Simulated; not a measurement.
# Bi2O4ClGd, a composed functional: a self-consistent calculation at fixed positions

Program: an electronic-structure code (development build), plane waves with its own PAW datasets. The cell is a slab in vacuum. It was generated, and needn't be a real material.

## Input

Lengths are in Å, energies in eV and positions fractional. Keys for the starting density, mixing and convergence are left out.

```yaml
crystal:
  lattice:
    - [5.379413, 0.0, 0.0]
    - [-0.007521, 8.612158, 0.0]
    - [0.0, 0.0, 14.581829]
  atoms:
    - { symbol: Bi, position: [0.117381, 0.695716, 0.135703] }
    - { symbol: Bi, position: [0.109447, 0.292041, 0.135534] }
    - { symbol: O, position: [0.891109, 0.848108, 0.042416] }
    - { symbol: O, position: [0.371757, 0.818552, 0.040417] }
    - { symbol: O, position: [0.863061, 0.148638, 0.049558] }
    - { symbol: O, position: [0.375185, 0.161261, 0.043313] }
    - { symbol: Cl, position: [0.607437, 0.490231, 0.137089] }
    - { symbol: Gd, position: [0.608504, 0.970826, 0.127601] }
kpoints:
  mp_grid: { grid: [4, 2, 1], shift: [0.5, 0.0, 0.0] }
magnetization:
  spin_polarized: false
scf:
  occupations: { method: fermi_dirac }
  lower_state_search: "off"
hamiltonian:
  pseudopotentials: { kind: paw }
  xc:
    exchange: { pbe: { weight: 1.0, kappa: 0.736, mu: 0.2784 } }
    correlation: pbe
basis:
  ecutwfc: 420
```

## Result

- Free energy: -37745.7204 eV per cell, -4718.2151 eV per atom (its zero depends on the PAW datasets)
- Energy extrapolated to zero smearing: -37745.2926 eV per cell
- Valence electrons: 79
- k-points at the start of the run: 4
- Spin: not polarised

Electrons near each atom are the smooth valence density's integral over a sphere (radii in Å: Bi 1.40, O 0.95, Cl 1.28, Gd 1.40). The spheres may overlap, only waves up to 11 Å⁻¹ are summed, and the values aren't ionic charges.

| Atom | Electrons |
|---|---|
| Bi 1 | 12.68 |
| Bi 2 | 12.65 |
| O 3 | 5.43 |
| O 4 | 5.45 |
| O 5 | 5.42 |
| O 6 | 5.39 |
| Cl 7 | 6.14 |
| Gd 8 | 15.89 |

Long-wave Fourier components of the smooth valence density, as its integral over the cell times exp(-iG·r), in electrons:

| h k l | d, Å | Re | Im |
|---|---|---|---|
| 0 0 1 | 14.582 | 58.8 | -45.5 |
| 0 1 0 | 8.612 | 13.9 | 2.70 |
| 0 1 1 | 7.415 | 15.0 | -1.70 |
| 0 1 -1 | 7.415 | 12.2 | 5.83 |
| 0 0 2 | 7.291 | 15.1 | -60.0 |
| 0 1 2 | 5.565 | 13.5 | -7.31 |
| 0 1 -2 | 5.565 | 9.92 | 8.63 |
| 1 0 0 | 5.379 | 2.07 | -2.79 |
| 1 0 1 | 5.047 | -1.17 | -3.52 |
| 1 0 -1 | 5.047 | 2.86 | 0.46 |
| 0 0 3 | 4.861 | -19.2 | -40.7 |
| 1 -1 0 | 4.564 | -9.74 | 11.7 |
| 1 1 0 | 4.561 | -10.3 | 8.22 |
| 1 -1 1 | 4.356 | 1.71 | 15.0 |

This state isn't known to be the ground state.
